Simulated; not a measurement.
# F6Cs2KCr, PBE: a self-consistent calculation at fixed positions

Program: an electronic-structure code (development build), plane waves with its own PAW datasets. The cell is a known structure type with other elements put in, then strained and with its atoms displaced. It was generated, and needn't be a real material.

## Input

Lengths are in Å, energies in eV and positions fractional. Keys for the starting density, mixing and convergence are left out.

```yaml
crystal:
  lattice:
    - [-0.006124, 4.521371, 4.570366]
    - [4.472391, 0.023735, 4.540507]
    - [4.490769, 4.50989, 0.005358]
  atoms:
    - { symbol: F, position: [0.783386, 0.220144, 0.227038] }
    - { symbol: F, position: [0.211442, 0.781574, 0.223356] }
    - { symbol: F, position: [0.226505, 0.773223, 0.7873] }
    - { symbol: F, position: [0.785252, 0.220479, 0.777159] }
    - { symbol: F, position: [0.215822, 0.223369, 0.782574] }
    - { symbol: F, position: [0.77906, 0.779211, 0.21782] }
    - { symbol: Cs, position: [0.250196, 0.258032, 0.24478] }
    - { symbol: Cs, position: [0.754376, 0.750635, 0.749684] }
    - { symbol: K, position: [0.499685, 0.495495, 0.502288] }
    - { symbol: Cr, position: [0.996967, 2.6e-05, 0.00697] }
kpoints:
  mp_grid: { grid: [4, 4, 4], shift: [0.5, 0.5, 0.5] }
magnetization:
  spin_polarized: false
scf:
  occupations: { method: fermi_dirac }
  lower_state_search: "off"
hamiltonian:
  pseudopotentials: { kind: paw }
  xc: pbe
basis:
  ecutwfc: 420
```

## Result

- Free energy: -21116.8383 eV per cell, -2111.6838 eV per atom (its zero depends on the PAW datasets)
- Energy extrapolated to zero smearing: -21116.6319 eV per cell
- Valence electrons: 83
- k-points at the start of the run: 32
- Spin: not polarised

Electrons near each atom are the smooth valence density's integral over a sphere (radii in Å: F 0.96, Cs 1.40, K 1.40, Cr 1.40). The spheres may overlap, only waves up to 11 Å⁻¹ are summed, and the values aren't ionic charges.

| Atom | Electrons |
|---|---|
| F 1 | 6.70 |
| F 2 | 6.70 |
| F 3 | 6.69 |
| F 4 | 6.69 |
| F 5 | 6.69 |
| F 6 | 6.69 |
| Cs 7 | 6.70 |
| Cs 8 | 6.70 |
| K 9 | 7.92 |
| Cr 10 | 13.73 |

Long-wave Fourier components of the smooth valence density, as its integral over the cell times exp(-iG·r), in electrons:

| h k l | d, Å | Re | Im |
|---|---|---|---|
| 1 0 0 | 5.230 | 12.8 | 0.20 |
| 1 1 1 | 5.220 | 11.9 | -0.49 |
| 0 0 1 | 5.212 | 12.2 | -0.50 |
| 0 1 0 | 5.184 | 11.3 | -0.19 |
| 1 1 0 | 4.553 | 20.9 | 0.68 |
| 1 0 1 | 4.504 | 21.0 | -1.28 |
| 0 1 1 | 4.485 | 20.8 | -0.23 |
| 2 1 1 | 3.214 | 12.2 | -1.59 |
| 1 0 -1 | 3.204 | 11.9 | 0.28 |
| 0 1 -1 | 3.189 | 11.7 | 1.22 |
| 1 2 1 | 3.186 | 11.6 | -0.01 |
| 1 1 2 | 3.182 | 11.8 | 0.43 |
| 1 -1 0 | 3.173 | 11.8 | 0.79 |
| 2 1 0 | 2.748 | 3.12 | 0.01 |

This state isn't known to be the ground state.
